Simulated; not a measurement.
# PIn2, HSE06: a self-consistent calculation at fixed positions

Program: an electronic-structure code (development build), plane waves with its own PAW datasets. The cell is a known structure type with other elements put in, at an estimated volume. It was generated, and needn't be a real material.

## Input

Lengths are in Å, energies in eV and positions fractional. Keys for the starting density, mixing and convergence are left out.

```yaml
crystal:
  lattice:
    - [0.0, 3.205728, 3.205728]
    - [3.205728, 0.0, 3.205728]
    - [3.205728, 3.205728, 0.0]
  atoms:
    - { symbol: P, position: [0.0, 0.0, 0.0] }
    - { symbol: In, position: [0.25, 0.25, 0.25] }
    - { symbol: In, position: [0.75, 0.75, 0.75] }
kpoints:
  mp_grid: { grid: [3, 3, 3], shift: [0, 0, 0] }
magnetization:
  spin_polarized: false
scf:
  occupations: { method: fermi_dirac }
hamiltonian:
  pseudopotentials: { kind: paw }
  xc: hse06
basis:
  ecutwfc: 420
```

## Result

The hybrid ran on the mesh above. Its free energy and density were then corrected to a 5×5×5 mesh, by adding the change that a PBE run showed between the two meshes.

- Free energy: -11958.5449 eV per cell, -3986.1816 eV per atom (its zero depends on the PAW datasets)
- Valence electrons: 31
- k-points at the start of the run: 4
- Spin: not polarised

Electrons near each atom are the smooth valence density's integral over a sphere (radii in Å: P 1.39, In 1.40). The spheres may overlap, only waves up to 11 Å⁻¹ are summed, and the values aren't ionic charges.

| Atom | Electrons |
|---|---|
| P 1 | 4.50 |
| In 2 | 11.50 |
| In 3 | 11.50 |

Long-wave Fourier components of the smooth valence density, as its integral over the cell times exp(-iG·r), in electrons:

| h k l | d, Å | Re | Im |
|---|---|---|---|
| 0 0 1 | 3.702 | 2.58 | 0.00 |
| 0 1 0 | 3.702 | 2.58 | 0.00 |
| 1 0 0 | 3.702 | 2.58 | 0.00 |
| 1 1 1 | 3.702 | 2.58 | 0.00 |
| 0 1 1 | 3.206 | -13.9 | 0.00 |
| 1 0 1 | 3.206 | -13.9 | 0.00 |
| 1 1 0 | 3.206 | -13.9 | 0.00 |
| 0 1 -1 | 2.267 | 11.9 | 0.00 |
| 1 0 -1 | 2.267 | 11.9 | 0.00 |
| 1 1 2 | 2.267 | 11.9 | 0.00 |
| 1 2 1 | 2.267 | 11.9 | 0.00 |
| 1 -1 0 | 2.267 | 11.9 | 0.00 |
| 2 1 1 | 2.267 | 11.9 | 0.00 |
| 0 1 2 | 1.933 | 0.15 | 0.00 |

This state isn't known to be the ground state.
